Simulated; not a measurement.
# Pd3Mn9N3, a composed functional: a self-consistent calculation at fixed positions

Program: an electronic-structure code (development build), plane waves with its own PAW datasets. The cell is a slab in vacuum. It was generated, and needn't be a real material.

## Input

Lengths are in Å, energies in eV and positions fractional. Keys for the starting density, mixing and convergence are left out.

```yaml
crystal:
  lattice:
    - [5.543676, 0.0, 0.0]
    - [2.816674, -4.811175, 0.0]
    - [0.0, 0.0, 22.62414242]
  atoms:
    - { symbol: Pd, position: [0.90189, 0.920056, 0.37570485] }
    - { symbol: Pd, position: [0.582086, 0.576925, 0.4804746] }
    - { symbol: Pd, position: [0.250693, 0.231259, 0.58287003] }
    - { symbol: Mn, position: [0.422192, 0.90581, 0.38477188] }
    - { symbol: Mn, position: [0.064644, 0.588368, 0.47121139] }
    - { symbol: Mn, position: [0.758687, 0.226859, 0.57709757] }
    - { symbol: Mn, position: [0.416616, 0.414529, 0.38443594] }
    - { symbol: Mn, position: [0.076547, 0.06615, 0.47902222] }
    - { symbol: Mn, position: [0.738676, 0.738725, 0.5822192] }
    - { symbol: Mn, position: [0.911151, 0.43009, 0.38032382] }
    - { symbol: Mn, position: [0.576932, 0.073115, 0.47375242] }
    - { symbol: Mn, position: [0.248816, 0.724515, 0.58285151] }
    - { symbol: "N", position: [0.26994, 0.22766, 0.42788765] }
    - { symbol: "N", position: [0.896256, 0.940189, 0.5288366] }
    - { symbol: "N", position: [0.616215, 0.544862, 0.62429515] }
kpoints:
  mp_grid: { grid: [4, 4, 1], shift: [0.5, 0.5, 0.0] }
magnetization:
  spin_polarized: false
scf:
  occupations: { method: fermi_dirac }
  lower_state_search: "off"
hamiltonian:
  pseudopotentials: { kind: paw }
  xc: { exchange: r2scan, correlation: pbesol }
efield:
  axis: 3
  dipole_correction: true
basis:
  ecutwfc: 500
```

## Result

- Free energy: -57295.4464 eV per cell, -3819.6964 eV per atom (its zero depends on the PAW datasets)
- Energy extrapolated to zero smearing: -57295.0214 eV per cell
- Valence electrons: 204
- k-points at the start of the run: 8
- Spin: not polarised

Electrons near each atom are the smooth valence density's integral over a sphere (radii in Å: Pd 1.40, Mn 1.40, N 1.02). The spheres may overlap, only waves up to 11 Å⁻¹ are summed, and the values aren't ionic charges.

| Atom | Electrons |
|---|---|
| Pd 1 | 17.26 |
| Pd 2 | 17.39 |
| Pd 3 | 17.20 |
| Mn 4 | 14.74 |
| Mn 5 | 14.68 |
| Mn 6 | 15.26 |
| Mn 7 | 14.63 |
| Mn 8 | 14.88 |
| Mn 9 | 14.78 |
| Mn 10 | 14.40 |
| Mn 11 | 15.17 |
| Mn 12 | 14.49 |
| N 13 | 5.30 |
| N 14 | 5.21 |
| N 15 | 4.88 |

Long-wave Fourier components of the smooth valence density, as its integral over the cell times exp(-iG·r), in electrons:

| h k l | d, Å | Re | Im |
|---|---|---|---|
| 0 0 1 | 22.624 | -175 | -18.9 |
| 0 0 2 | 11.312 | 102 | 23.9 |
| 0 0 3 | 7.541 | -20.4 | -11.4 |
| 0 0 4 | 5.656 | -36.4 | -8.49 |
| 1 1 0 | 4.823 | -0.87 | 0.51 |
| 0 1 0 | 4.811 | 1.28 | 1.63 |
| 1 0 0 | 4.784 | -1.18 | 4.44 |
| 1 1 1 | 4.717 | 5.60 | 2.36 |
| 1 1 -1 | 4.717 | -4.28 | -3.21 |
| 0 1 1 | 4.706 | -1.61 | -4.12 |
| 0 1 -1 | 4.706 | -1.81 | 2.21 |
| 1 0 1 | 4.681 | 1.07 | -6.17 |
| 1 0 -1 | 4.681 | 1.10 | -0.35 |
| 0 0 5 | 4.525 | 51.5 | 19.9 |

This state isn't known to be the ground state.
